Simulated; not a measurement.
# Cu3Ge3Er3, r2SCAN: a self-consistent calculation at fixed positions

Program: an electronic-structure code (development build), plane waves with its own PAW datasets. The cell is a known structure type with other elements put in, at an estimated volume. It was generated, and needn't be a real material.

## Input

Lengths are in Å, energies in eV and positions fractional. Keys for the starting density, mixing and convergence are left out.

```yaml
crystal:
  lattice:
    - [3.390094, 5.871812, 0.0]
    - [-3.390094, 5.871812, 0.0]
    - [0.0, 0.0, 3.998592]
  atoms:
    - { symbol: Cu, position: [0.2498, 0.7502, 0.5] }
    - { symbol: Cu, position: [0.7502, 0.0, 0.5] }
    - { symbol: Cu, position: [0.0, 0.2498, 0.5] }
    - { symbol: Ge, position: [0.0, 0.0, 0.0] }
    - { symbol: Ge, position: [0.3333, 0.3334, 0.5] }
    - { symbol: Ge, position: [0.6667, 0.6666, 0.5] }
    - { symbol: Er, position: [0.5825, 0.4175, 0.0] }
    - { symbol: Er, position: [0.4175, 0.0, 0.0] }
    - { symbol: Er, position: [0.0, 0.5825, 0.0] }
kpoints:
  mp_grid: { grid: [3, 3, 5], shift: [0.0, 0.0, 0.0] }
magnetization:
  spin_polarized: false
scf:
  occupations: { method: fermi_dirac }
  lower_state_search: standard
hamiltonian:
  pseudopotentials: { kind: paw }
  xc: r2scan
basis:
  ecutwfc: 500
```

## Result

- Free energy: -69097.5776 eV per cell, -7677.5086 eV per atom (its zero depends on the PAW datasets)
- Energy extrapolated to zero smearing: -69097.0069 eV per cell
- Valence electrons: 165
- k-points at the start of the run: 23 (the crystal's symmetry wasn't imposed)
- Spin: not polarised

Electrons near each atom are the smooth valence density's integral over a sphere (radii in Å: Cu 1.40, Ge 1.40, Er 1.40). The spheres may overlap, only waves up to 11 Å⁻¹ are summed, and the values aren't ionic charges.

| Atom | Electrons |
|---|---|
| Cu 1 | 18.62 |
| Cu 2 | 18.62 |
| Cu 3 | 18.62 |
| Ge 4 | 13.19 |
| Ge 5 | 13.33 |
| Ge 6 | 13.33 |
| Er 7 | 20.08 |
| Er 8 | 20.08 |
| Er 9 | 20.08 |

Long-wave Fourier components of the smooth valence density, as its integral over the cell times exp(-iG·r), in electrons:

| h k l | d, Å | Re | Im |
|---|---|---|---|
| 0 1 0 | 5.872 | 3.35 | 0.00 |
| 1 0 0 | 5.872 | 3.36 | 0.00 |
| 1 1 0 | 5.872 | 3.36 | 0.00 |
| 0 0 1 | 3.999 | -8.96 | 0.01 |
| 1 -1 0 | 3.390 | -3.23 | 1.73 |
| 1 2 0 | 3.390 | -3.23 | 1.73 |
| 2 1 0 | 3.390 | -3.23 | -1.73 |
| 0 1 1 | 3.305 | -6.06 | 0.00 |
| 0 1 -1 | 3.305 | -6.06 | 0.00 |
| 1 0 1 | 3.305 | -6.07 | 0.00 |
| 1 0 -1 | 3.305 | -6.07 | 0.00 |
| 1 1 1 | 3.305 | -6.07 | 0.00 |
| 1 1 -1 | 3.305 | -6.07 | 0.00 |
| 0 2 0 | 2.936 | 14.3 | 0.00 |

This state isn't known to be the ground state.
